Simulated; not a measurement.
# Co3TbGa2, PBE +U: a self-consistent calculation at fixed positions

Program: an electronic-structure code (development build), plane waves with its own PAW datasets. The cell is a slab in vacuum. It was generated, and needn't be a real material.

## Input

Lengths are in Å, energies in eV and positions fractional. Keys for the starting density, mixing and convergence are left out.

```yaml
crystal:
  lattice:
    - [14.944627, 0.0, 0.0]
    - [0.117026, -4.028403, 0.0]
    - [0.0, 0.0, 19.1563933]
  atoms:
    - { symbol: Co, position: [0.879396, 0.451297, 0.53311492], spin: 3.0 }
    - { symbol: Co, position: [0.642548, 0.419581, 0.45165816], spin: 3.0 }
    - { symbol: Co, position: [0.110113, 0.410567, 0.44371609], spin: 3.0 }
    - { symbol: Tb, position: [0.345928, 0.125568, 0.55628391], spin: -6.0 }
    - { symbol: Ga, position: [0.700439, 0.926207, 0.5427694] }
    - { symbol: Ga, position: [0.037348, 0.943967, 0.53055336] }
  symmetry: { detect: false, time_reversal: true }
kpoints:
  mp_grid: { grid: [2, 5, 1], shift: [0.0, 0.0, 0.0] }
magnetization:
  spin_polarized: true
scf:
  occupations: { method: methfessel_paxton, width: 0.0345 }
  lower_state_search: "off"
hamiltonian:
  pseudopotentials: { kind: paw }
  xc: pbe
  hubbard:
    projectors: all-electron-ortho-atomic
    sites:
      - { species: Co, l: d, u_eff: 1.73 }
      - { species: Tb, l: f, u_eff: 5.72 }
efield:
  axis: 3
  dipole_correction: true
basis:
  ecutwfc: 420
```

## Result

- Free energy: -32873.4051 eV per cell, -5478.9008 eV per atom (its zero depends on the PAW datasets)
- Energy extrapolated to zero smearing: -32873.4046 eV per cell
- Valence electrons: 96
- k-points at the start of the run: 6
- Spin: collinear
- Total spin moment of the cell: about 1.2 μB

Electrons near each atom are the smooth valence density's integral over a sphere (radii in Å: Co 1.39, Tb 1.40, Ga 1.40). The spheres may overlap, only waves up to 11 Å⁻¹ are summed, and the values aren't ionic charges. The spin moments are the program's own, from other spheres that don't overlap.

| Atom | Electrons | Spin moment, μB |
|---|---|---|
| Co 1 | 15.78 | 2.14 |
| Co 2 | 15.85 | 2.07 |
| Co 3 | 15.84 | 2.08 |
| Tb 4 | 16.75 | -5.11 |
| Ga 5 | 11.55 | -0.03 |
| Ga 6 | 11.58 | -0.02 |

Long-wave Fourier components of the smooth valence density, as its integral over the cell times exp(-iG·r), in electrons:

| h k l | d, Å | Re | Im |
|---|---|---|---|
| 0 0 1 | 19.156 | -90.9 | 4.88 |
| 1 0 0 | 14.938 | 12.7 | 8.01 |
| 1 0 1 | 11.780 | -12.3 | -9.39 |
| 1 0 -1 | 11.780 | -13.0 | -7.32 |
| 0 0 2 | 9.578 | 76.7 | -9.11 |
| 1 0 2 | 8.063 | 11.9 | 10.6 |
| 1 0 -2 | 8.063 | 12.6 | 7.81 |
| 2 0 0 | 7.469 | -4.77 | -12.1 |
| 2 0 1 | 6.959 | -11.6 | 8.94 |
| 2 0 -1 | 6.959 | 20.1 | 13.8 |
| 0 0 3 | 6.386 | -56.2 | 12.4 |
| 2 0 2 | 5.890 | 26.4 | -4.92 |
| 2 0 -2 | 5.890 | -31.8 | -13.5 |
| 1 0 3 | 5.872 | -11.7 | -10.6 |

This state isn't known to be the ground state. An open f shell has many self-consistent states, and a run often ends in a higher one.
